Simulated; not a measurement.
# Zr2Fe2Cl12, r2SCAN: a self-consistent calculation at fixed positions

Program: an electronic-structure code (development build), plane waves with its own PAW datasets. The cell is strained, with displaced atoms. It was generated, and needn't be a real material.

## Input

Lengths are in Å, energies in eV and positions fractional. Keys for the starting density, mixing and convergence are left out.

```yaml
crystal:
  lattice:
    - [3.052775, 5.28755, -3.0e-06]
    - [-3.052732, 5.287525, 2.4e-05]
    - [-5.1e-05, 2.3e-05, 11.453141]
  atoms:
    - { symbol: Zr, position: [0.680702, 0.641351, 0.741433] }
    - { symbol: Zr, position: [0.300296, 0.365247, 0.243075] }
    - { symbol: Fe, position: [0.968344, 0.028179, 0.736256] }
    - { symbol: Fe, position: [0.051627, 0.970204, 0.218022] }
    - { symbol: Cl, position: [0.31438, 0.021001, 0.630495] }
    - { symbol: Cl, position: [0.643168, 0.318348, 0.626869] }
    - { symbol: Cl, position: [0.935199, 0.727376, 0.64493] }
    - { symbol: Cl, position: [0.696136, 0.946901, 0.860358] }
    - { symbol: Cl, position: [0.003068, 0.336554, 0.890721] }
    - { symbol: Cl, position: [0.330755, 0.750617, 0.876042] }
    - { symbol: Cl, position: [0.685967, 0.993888, 0.369524] }
    - { symbol: Cl, position: [0.335853, 0.7021, 0.345472] }
    - { symbol: Cl, position: [0.078703, 0.252564, 0.384147] }
    - { symbol: Cl, position: [0.33852, 0.968477, 0.124442] }
    - { symbol: Cl, position: [0.019046, 0.707884, 0.129319] }
    - { symbol: Cl, position: [0.667931, 0.339375, 0.135362] }
kpoints:
  mp_grid: { grid: [4, 4, 2], shift: [0.0, 0.0, 0.5] }
magnetization:
  spin_polarized: false
scf:
  occupations: { method: gaussian, width: 0.0741 }
  lower_state_search: "off"
hamiltonian:
  pseudopotentials: { kind: paw }
  xc: r2scan
basis:
  ecutwfc: 500
```

## Result

- Free energy: -30384.8961 eV per cell, -1899.0560 eV per atom (its zero depends on the PAW datasets)
- Energy extrapolated to zero smearing: -30384.8961 eV per cell
- Valence electrons: 140
- k-points at the start of the run: 16
- Spin: not polarised

Electrons near each atom are the smooth valence density's integral over a sphere (radii in Å: Zr 1.40, Fe 1.40, Cl 1.28). The spheres may overlap, only waves up to 11 Å⁻¹ are summed, and the values aren't ionic charges.

| Atom | Electrons |
|---|---|
| Zr 1 | 10.22 |
| Zr 2 | 9.93 |
| Fe 3 | 15.57 |
| Fe 4 | 16.28 |
| Cl 5 | 6.25 |
| Cl 6 | 6.30 |
| Cl 7 | 6.48 |
| Cl 8 | 6.34 |
| Cl 9 | 6.20 |
| Cl 10 | 6.27 |
| Cl 11 | 6.20 |
| Cl 12 | 6.32 |
| Cl 13 | 6.25 |
| Cl 14 | 6.39 |
| Cl 15 | 6.53 |
| Cl 16 | 6.26 |

Long-wave Fourier components of the smooth valence density, as its integral over the cell times exp(-iG·r), in electrons:

| h k l | d, Å | Re | Im |
|---|---|---|---|
| 0 0 1 | 11.453 | 2.94 | -0.16 |
| 0 0 2 | 5.727 | -50.5 | -9.95 |
| 1 0 0 | 5.287 | 20.4 | -3.14 |
| 1 1 0 | 5.287 | 20.6 | -4.89 |
| 0 1 0 | 5.287 | 25.9 | 4.44 |
| 1 0 -1 | 4.801 | 29.0 | -3.08 |
| 1 1 1 | 4.801 | 15.5 | -5.89 |
| 0 1 1 | 4.801 | -9.34 | 5.59 |
| 1 0 1 | 4.801 | -23.5 | -1.75 |
| 1 1 -1 | 4.801 | -9.94 | 1.62 |
| 0 1 -1 | 4.801 | 7.65 | 3.15 |
| 1 0 -2 | 3.885 | -17.2 | 5.67 |
| 1 1 2 | 3.885 | -15.4 | -11.2 |
| 0 1 2 | 3.885 | -15.4 | -8.08 |

This state isn't known to be the ground state.
